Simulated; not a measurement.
# Li2GeTeC6, PBE: a self-consistent calculation at fixed positions

Program: an electronic-structure code (development build), plane waves with its own PAW datasets. The cell is a known structure type with other elements put in, at an estimated volume. It was generated, and needn't be a real material.

## Input

Lengths are in Å, energies in eV and positions fractional. Keys for the starting density, mixing and convergence are left out.

```yaml
crystal:
  lattice:
    - [2.497098, 4.325097, 0.0]
    - [-2.497098, 4.325097, 0.0]
    - [0.0, -2.883398, 4.776604]
  atoms:
    - { symbol: Li, position: [0.30167, 0.30167, 0.90501] }
    - { symbol: Li, position: [0.03233, 0.03233, 0.09699] }
    - { symbol: Ge, position: [0.50701, 0.50701, 0.52103] }
    - { symbol: Te, position: [0.82695, 0.82695, 0.48085] }
    - { symbol: C, position: [0.873, 0.617, 0.725] }
    - { symbol: C, position: [0.235, 0.873, 0.725] }
    - { symbol: C, position: [0.617, 0.235, 0.725] }
    - { symbol: C, position: [0.103, 0.455, 0.275] }
    - { symbol: C, position: [0.717, 0.103, 0.275] }
    - { symbol: C, position: [0.455, 0.717, 0.275] }
kpoints:
  mp_grid: { grid: [4, 4, 4], shift: [0.0, 0.0, 0.5] }
magnetization:
  spin_polarized: false
scf:
  occupations: { method: fermi_dirac, width: 0.0565 }
  lower_state_search: "off"
hamiltonian:
  pseudopotentials: { kind: paw }
  xc: pbe
basis:
  ecutwfc: 420
```

## Result

- Free energy: -13160.9481 eV per cell, -1316.0948 eV per atom (its zero depends on the PAW datasets)
- Energy extrapolated to zero smearing: -13160.9164 eV per cell
- Valence electrons: 60
- k-points at the start of the run: 12
- Spin: not polarised

Electrons near each atom are the smooth valence density's integral over a sphere (radii in Å: Li 1.40, Ge 1.40, Te 1.40, C 1.06). The spheres may overlap, only waves up to 11 Å⁻¹ are summed, and the values aren't ionic charges.

| Atom | Electrons |
|---|---|
| Li 1 | 3.41 |
| Li 2 | 3.48 |
| Ge 3 | 14.90 |
| Te 4 | 15.91 |
| C 5 | 3.78 |
| C 6 | 3.78 |
| C 7 | 3.78 |
| C 8 | 3.78 |
| C 9 | 3.78 |
| C 10 | 3.78 |

Long-wave Fourier components of the smooth valence density, as its integral over the cell times exp(-iG·r), in electrons:

| h k l | d, Å | Re | Im |
|---|---|---|---|
| 0 0 1 | 4.777 | -23.1 | 0.03 |
| 0 1 0 | 4.141 | -5.23 | 9.58 |
| 1 0 0 | 4.141 | -5.23 | 9.58 |
| 1 1 -1 | 4.141 | -5.23 | -9.58 |
| 1 1 0 | 3.703 | 5.68 | 9.74 |
| 0 1 -1 | 3.703 | 5.68 | -9.74 |
| 1 0 -1 | 3.703 | 5.68 | -9.74 |
| 0 1 1 | 2.759 | 7.18 | -12.0 |
| 1 0 1 | 2.759 | 7.18 | -12.0 |
| 1 1 -2 | 2.759 | 7.18 | 12.0 |
| 1 2 -1 | 2.497 | 14.6 | 0.04 |
| 1 -1 0 | 2.497 | 14.6 | 0.04 |
| 2 1 -1 | 2.497 | 14.6 | -0.04 |
| 0 1 -2 | 2.389 | -3.67 | 4.55 |

This state isn't known to be the ground state.
